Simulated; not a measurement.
# Sr2P2, r2SCAN: a self-consistent calculation at fixed positions

Program: an electronic-structure code (development build), plane waves with its own PAW datasets. The cell is a known structure type with other elements put in, at an estimated volume. It was generated, and needn't be a real material.

## Input

Lengths are in Å, energies in eV and positions fractional. Keys for the starting density, mixing and convergence are left out.

```yaml
crystal:
  lattice:
    - [4.253939, 0.0, 0.0]
    - [-2.12697, 3.684022, 0.0]
    - [0.0, 0.0, 6.904193]
  atoms:
    - { symbol: Sr, position: [0.66667, 0.33333, 0.0] }
    - { symbol: Sr, position: [0.33334, 0.66667, 0.5] }
    - { symbol: P, position: [0.66667, 0.33333, 0.375] }
    - { symbol: P, position: [0.33334, 0.66667, 0.875] }
kpoints:
  mp_grid: { grid: [5, 5, 3], shift: [0.0, 0.0, 0.5] }
magnetization:
  spin_polarized: false
scf:
  occupations: { method: fermi_dirac }
  lower_state_search: "off"
hamiltonian:
  pseudopotentials: { kind: paw }
  xc: r2scan
basis:
  ecutwfc: 500
```

## Result

- Free energy: -8627.3659 eV per cell, -2156.8415 eV per atom (its zero depends on the PAW datasets)
- Energy extrapolated to zero smearing: -8627.2592 eV per cell
- Valence electrons: 30
- k-points at the start of the run: 10
- Spin: not polarised

Electrons near each atom are the smooth valence density's integral over a sphere (radii in Å: Sr 1.40, P 1.39). The spheres may overlap, only waves up to 11 Å⁻¹ are summed, and the values aren't ionic charges.

| Atom | Electrons |
|---|---|
| Sr 1 | 8.37 |
| Sr 2 | 8.37 |
| P 3 | 4.62 |
| P 4 | 4.62 |

Long-wave Fourier components of the smooth valence density, as its integral over the cell times exp(-iG·r), in electrons:

| h k l | d, Å | Re | Im |
|---|---|---|---|
| 1 -1 0 | 3.684 | -8.45 | 0.00 |
| 1 0 0 | 3.684 | -8.45 | 0.00 |
| 0 1 0 | 3.684 | -8.45 | 0.00 |
| 0 0 2 | 3.452 | 10.8 | 4.91 |
| 1 0 1 | 3.250 | 2.68 | 6.15 |
| 1 0 -1 | 3.250 | -2.68 | 6.15 |
| 1 -1 1 | 3.250 | -2.68 | -6.15 |
| 1 -1 -1 | 3.250 | 2.68 | -6.15 |
| 0 1 1 | 3.250 | -2.68 | -6.15 |
| 0 1 -1 | 3.250 | 2.68 | -6.15 |
| 1 -1 2 | 2.519 | -3.74 | -1.04 |
| 1 -1 -2 | 2.519 | -3.74 | 1.04 |
| 0 1 2 | 2.519 | -3.74 | -1.04 |
| 0 1 -2 | 2.519 | -3.74 | 1.04 |

This state isn't known to be the ground state.
